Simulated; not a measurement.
# C8Sc6Ir2, PBE: a self-consistent calculation at fixed positions

Program: an electronic-structure code (development build), plane waves with its own PAW datasets. The cell matches entry 1536114 of the Crystallography Open Database, at 1.049 times its volume per atom.

## Input

Lengths are in Å, energies in eV and positions fractional. Keys for the starting density, mixing and convergence are left out.

```yaml
crystal:
  lattice:
    - [5.68967, 0.0, 0.0]
    - [2.844835, -6.218949, 0.0]
    - [1.506082, 0.0, -5.486504]
  atoms:
    - { symbol: C, position: [0.2901, 0.2582, 0.9187] }
    - { symbol: C, position: [0.4517, 0.2582, 0.0813] }
    - { symbol: C, position: [0.7099, 0.7418, 0.0813] }
    - { symbol: C, position: [0.5483, 0.7418, 0.9187] }
    - { symbol: C, position: [0.0466, 0.7438, 0.4184] }
    - { symbol: C, position: [0.2096, 0.7438, 0.5816] }
    - { symbol: C, position: [0.9534, 0.2562, 0.5816] }
    - { symbol: C, position: [0.7904, 0.2562, 0.4184] }
    - { symbol: Sc, position: [0.18953, 0.62094, 0.0] }
    - { symbol: Sc, position: [0.81047, 0.37906, 0.0] }
    - { symbol: Sc, position: [0.30846, 0.38308, 0.5] }
    - { symbol: Sc, position: [0.69154, 0.61692, 0.5] }
    - { symbol: Sc, position: [0.761, 0.0, 0.7621] }
    - { symbol: Sc, position: [0.239, 0.0, 0.2379] }
    - { symbol: Ir, position: [0.27099, 0.0, 0.72876] }
    - { symbol: Ir, position: [0.72901, 0.0, 0.27124] }
kpoints:
  mp_grid: { grid: [4, 3, 4], shift: [0.0, 0.5, 0.0] }
magnetization:
  spin_polarized: false
scf:
  occupations: { method: fermi_dirac }
  lower_state_search: "off"
hamiltonian:
  pseudopotentials: { kind: paw }
  xc: pbe
basis:
  ecutwfc: 420
```

## Result

- Free energy: -38701.0320 eV per cell, -2418.8145 eV per atom (its zero depends on the PAW datasets)
- Energy extrapolated to zero smearing: -38700.9547 eV per cell
- Valence electrons: 132
- k-points at the start of the run: 26
- Spin: not polarised

Electrons near each atom are the smooth valence density's integral over a sphere (radii in Å: C 1.06, Sc 1.40, Ir 1.40). The spheres may overlap, only waves up to 11 Å⁻¹ are summed, and the values aren't ionic charges.

| Atom | Electrons |
|---|---|
| C 1 | 4.05 |
| C 2 | 4.05 |
| C 3 | 4.05 |
| C 4 | 4.05 |
| C 5 | 4.04 |
| C 6 | 4.04 |
| C 7 | 4.04 |
| C 8 | 4.04 |
| Sc 9 | 9.76 |
| Sc 10 | 9.76 |
| Sc 11 | 9.79 |
| Sc 12 | 9.79 |
| Sc 13 | 9.85 |
| Sc 14 | 9.85 |
| Ir 15 | 16.20 |
| Ir 16 | 16.20 |

Long-wave Fourier components of the smooth valence density, as its integral over the cell times exp(-iG·r), in electrons:

| h k l | d, Å | Re | Im |
|---|---|---|---|
| 0 1 0 | 6.219 | 19.7 | 0.00 |
| 0 0 1 | 5.487 | -2.43 | 0.00 |
| 1 0 0 | 5.020 | -2.20 | 0.00 |
| 1 1 0 | 5.020 | -2.20 | 0.00 |
| 1 0 1 | 4.252 | 12.9 | 0.00 |
| 1 1 1 | 4.252 | 12.9 | 0.00 |
| 0 1 1 | 4.114 | -2.00 | 0.00 |
| 0 1 -1 | 4.114 | -2.00 | 0.00 |
| 1 0 -1 | 3.324 | -11.4 | 0.00 |
| 1 1 -1 | 3.324 | -11.4 | 0.00 |
| 1 2 0 | 3.308 | -1.99 | 0.00 |
| 1 -1 0 | 3.308 | -1.99 | 0.00 |
| 0 2 0 | 3.110 | 16.4 | 0.00 |
| 1 2 1 | 3.057 | -8.21 | 0.00 |

This state isn't known to be the ground state.
